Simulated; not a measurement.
# TaS4, a composed functional: a self-consistent calculation at fixed positions

Program: an electronic-structure code (development build), plane waves with its own PAW datasets. The system is an isolated atom, molecule or cluster in a periodic box.

## Input

Lengths are in Å, energies in eV and positions fractional. Keys for the starting density, mixing and convergence are left out.

```yaml
crystal:
  lattice:
    - [12.237661, 0.0, 0.0]
    - [0.0, 11.873987, 0.0]
    - [0.0, 0.0, 12.668627]
  atoms:
    - { symbol: Ta, position: [0.508203994, 0.504476552, 0.521766581], spin: 0.2 }
    - { symbol: S, position: [0.541646209, 0.372721771, 0.634804399], spin: 0.2 }
    - { symbol: S, position: [0.359811433, 0.598184613, 0.562529425], spin: 0.2 }
    - { symbol: S, position: [0.640188567, 0.627278229, 0.508757781], spin: 0.2 }
    - { symbol: S, position: [0.491108828, 0.423705818, 0.365195601], spin: 0.2 }
kpoints:
  mp_grid: { grid: [1, 1, 1], shift: [0.0, 0.0, 0.0] }
magnetization:
  spin_polarized: true
scf:
  occupations: { method: gaussian, width: 0.0155 }
hamiltonian:
  pseudopotentials: { kind: paw }
  xc:
    exchange: { pbe: { weight: 1.0, kappa: 0.893, mu: 0.1446 } }
    correlation: pbe
basis:
  ecutwfc: 420
```

## Result

- Free energy: -13371.7404 eV per cell, -2674.3481 eV per atom (its zero depends on the PAW datasets)
- Energy extrapolated to zero smearing: -13371.7404 eV per cell
- Valence electrons: 37
- k-points at the start of the run: 1
- Spin: collinear
- Total spin moment of the cell: about 3.0 μB

Electrons near each atom are the smooth valence density's integral over a sphere (radii in Å: Ta 1.40, S 1.32). The spheres may overlap, only waves up to 11 Å⁻¹ are summed, and the values aren't ionic charges. The spin moments are the program's own, from other spheres that don't overlap.

| Atom | Electrons | Spin moment, μB |
|---|---|---|
| Ta 1 | 11.94 | -0.11 |
| S 2 | 5.27 | 0.40 |
| S 3 | 5.22 | 0.44 |
| S 4 | 5.23 | 0.44 |
| S 5 | 5.19 | 0.48 |

Long-wave Fourier components of the smooth valence density, as its integral over the cell times exp(-iG·r), in electrons:

| h k l | d, Å | Re | Im |
|---|---|---|---|
| 0 0 1 | 12.669 | -30.8 | 4.20 |
| 1 0 0 | 12.238 | -30.8 | 1.79 |
| 0 1 0 | 11.874 | -29.9 | 1.01 |
| 1 0 1 | 8.802 | 25.4 | -4.64 |
| 1 0 -1 | 8.802 | 25.3 | 1.35 |
| 0 1 1 | 8.664 | 24.7 | -5.61 |
| 0 1 -1 | 8.664 | 25.6 | -0.15 |
| 1 1 0 | 8.522 | 25.6 | 0.64 |
| 1 -1 0 | 8.522 | 25.0 | -2.27 |
| 1 1 1 | 7.071 | -21.1 | 4.66 |
| 1 1 -1 | 7.071 | -20.8 | -2.13 |
| 1 -1 1 | 7.071 | -21.4 | 0.63 |
| 1 -1 -1 | 7.071 | -21.2 | -0.01 |
| 0 0 2 | 6.334 | 17.7 | -6.99 |

This state isn't known to be the ground state.
